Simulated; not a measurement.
# Ga4S6, r2SCAN: a self-consistent calculation at fixed positions

Program: an electronic-structure code (development build), plane waves with its own PAW datasets. The cell is a known structure type with other elements put in, at an estimated volume, with no exact symmetry. It was generated, and needn't be a real material.

## Input

Lengths are in Å, energies in eV and positions fractional. Keys for the starting density, mixing and convergence are left out.

```yaml
crystal:
  lattice:
    - [-0.03428469, 6.42205866, -0.04732308]
    - [5.6061046, -3.24080271, 0.066639]
    - [3.6106343, 0.02497328, -5.94668872]
  atoms:
    - { symbol: Ga, position: [0.419074, 0.058127, 0.84739] }
    - { symbol: Ga, position: [0.680892, 0.11094, 0.360928] }
    - { symbol: Ga, position: [0.1247, 0.424039, 0.907513] }
    - { symbol: Ga, position: [0.237305, 0.428905, 0.38983] }
    - { symbol: S, position: [0.092876, 0.062513, 0.943764] }
    - { symbol: S, position: [0.846469, 0.91242, 0.544583] }
    - { symbol: S, position: [0.248344, 0.67083, 0.531901] }
    - { symbol: S, position: [0.445904, 0.650875, 0.009751] }
    - { symbol: S, position: [0.769108, 0.366892, 0.975178] }
    - { symbol: S, position: [0.545553, 0.379743, 0.481116] }
kpoints:
  mp_grid: { grid: [4, 4, 3], shift: [0.0, 0.5, 0.5] }
magnetization:
  spin_polarized: false
scf:
  occupations: { method: fermi_dirac }
  lower_state_search: "off"
hamiltonian:
  pseudopotentials: { kind: paw }
  xc: r2scan
basis:
  ecutwfc: 500
```

## Result

- Free energy: -20600.7582 eV per cell, -2060.0758 eV per atom (its zero depends on the PAW datasets)
- Energy extrapolated to zero smearing: -20600.7581 eV per cell
- Valence electrons: 88
- k-points at the start of the run: 24
- Spin: not polarised

Electrons near each atom are the smooth valence density's integral over a sphere (radii in Å: Ga 1.40, S 1.32). The spheres may overlap, only waves up to 11 Å⁻¹ are summed, and the values aren't ionic charges.

| Atom | Electrons |
|---|---|
| Ga 1 | 12.09 |
| Ga 2 | 12.18 |
| Ga 3 | 12.77 |
| Ga 4 | 12.30 |
| S 5 | 5.49 |
| S 6 | 5.32 |
| S 7 | 5.52 |
| S 8 | 5.37 |
| S 9 | 5.43 |
| S 10 | 5.40 |

Long-wave Fourier components of the smooth valence density, as its integral over the cell times exp(-iG·r), in electrons:

| h k l | d, Å | Re | Im |
|---|---|---|---|
| 0 0 1 | 5.974 | -0.16 | 3.45 |
| 1 -1 0 | 5.379 | -11.9 | 18.2 |
| 1 0 0 | 5.296 | -7.11 | -13.4 |
| 0 1 1 | 5.293 | -2.93 | 2.31 |
| 0 1 0 | 4.799 | -3.75 | -18.8 |
| 1 0 1 | 4.713 | 14.1 | -5.12 |
| 1 -1 -1 | 4.689 | -14.5 | -4.44 |
| 1 -1 1 | 3.542 | 6.03 | -6.97 |
| 1 0 -1 | 3.486 | -4.14 | -7.97 |
| 0 1 2 | 3.450 | 9.38 | 0.48 |
| 1 -2 -1 | 3.236 | 3.26 | -23.6 |
| 2 -1 0 | 3.211 | 19.8 | 6.16 |
| 1 1 1 | 3.208 | 1.59 | -32.5 |
| 0 1 -1 | 3.054 | 2.06 | -4.83 |

This state isn't known to be the ground state.
